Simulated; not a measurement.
# PdI2Cs2Br4, PBEsol: a self-consistent calculation at fixed positions

Program: an electronic-structure code (development build), plane waves with its own PAW datasets. The cell is disordered. It was generated, and needn't be a real material.

## Input

Lengths are in Å, energies in eV and positions fractional. Keys for the starting density, mixing and convergence are left out.

```yaml
crystal:
  lattice:
    - [7.663654, -0.241399, 0.21196]
    - [-1.217453, 6.375654, -1.677128]
    - [-0.773272, -1.193919, 7.492352]
  atoms:
    - { symbol: Pd, position: [0.642479, 0.311098, 0.984011] }
    - { symbol: I, position: [0.144082, 0.281663, 0.923141] }
    - { symbol: I, position: [0.483313, 0.619397, 0.407288] }
    - { symbol: Cs, position: [0.928988, 0.652264, 0.754974] }
    - { symbol: Cs, position: [0.916166, 0.982607, 0.35915] }
    - { symbol: Br, position: [0.495566, 0.779601, 0.854093] }
    - { symbol: Br, position: [0.290463, 0.773732, 0.151591] }
    - { symbol: Br, position: [0.320444, 0.975706, 0.643497] }
    - { symbol: Br, position: [0.525044, 0.212229, 0.453378] }
kpoints:
  mp_grid: { grid: [3, 3, 3], shift: [0.0, 0.5, 0.0] }
magnetization:
  spin_polarized: false
scf:
  occupations: { method: fermi_dirac }
  lower_state_search: "off"
hamiltonian:
  pseudopotentials: { kind: paw }
  xc: pbesol
basis:
  ecutwfc: 420
```

## Result

- Free energy: -43889.7243 eV per cell, -4876.6360 eV per atom (its zero depends on the PAW datasets)
- Energy extrapolated to zero smearing: -43889.5895 eV per cell
- Valence electrons: 98
- k-points at the start of the run: 14
- Spin: not polarised

Electrons near each atom are the smooth valence density's integral over a sphere (radii in Å: Pd 1.40, I 1.40, Cs 1.40, Br 1.40). The spheres may overlap, only waves up to 11 Å⁻¹ are summed, and the values aren't ionic charges.

| Atom | Electrons |
|---|---|
| Pd 1 | 16.85 |
| I 2 | 15.00 |
| I 3 | 14.94 |
| Cs 4 | 6.68 |
| Cs 5 | 6.67 |
| Br 6 | 5.96 |
| Br 7 | 5.99 |
| Br 8 | 6.00 |
| Br 9 | 5.97 |

Long-wave Fourier components of the smooth valence density, as its integral over the cell times exp(-iG·r), in electrons:

| h k l | d, Å | Re | Im |
|---|---|---|---|
| 1 0 0 | 7.380 | -19.8 | -4.62 |
| 0 0 1 | 6.966 | 10.8 | 4.87 |
| 0 1 0 | 5.990 | -8.08 | -6.79 |
| 0 1 -1 | 5.851 | -14.1 | -24.0 |
| 1 0 -1 | 5.551 | 6.40 | -8.30 |
| 1 -1 0 | 5.402 | 3.96 | 0.73 |
| 1 -1 1 | 4.872 | -2.41 | -8.54 |
| 1 0 1 | 4.689 | 11.2 | 9.33 |
| 1 1 -1 | 4.343 | -9.54 | 20.2 |
| 1 1 0 | 4.146 | 13.9 | -9.82 |
| 1 -1 -1 | 3.845 | -15.2 | -0.20 |
| 0 1 1 | 3.842 | 1.14 | -21.9 |
| 0 1 -2 | 3.733 | -15.0 | -14.9 |
| 2 0 0 | 3.690 | 12.0 | -11.6 |

This state isn't known to be the ground state.
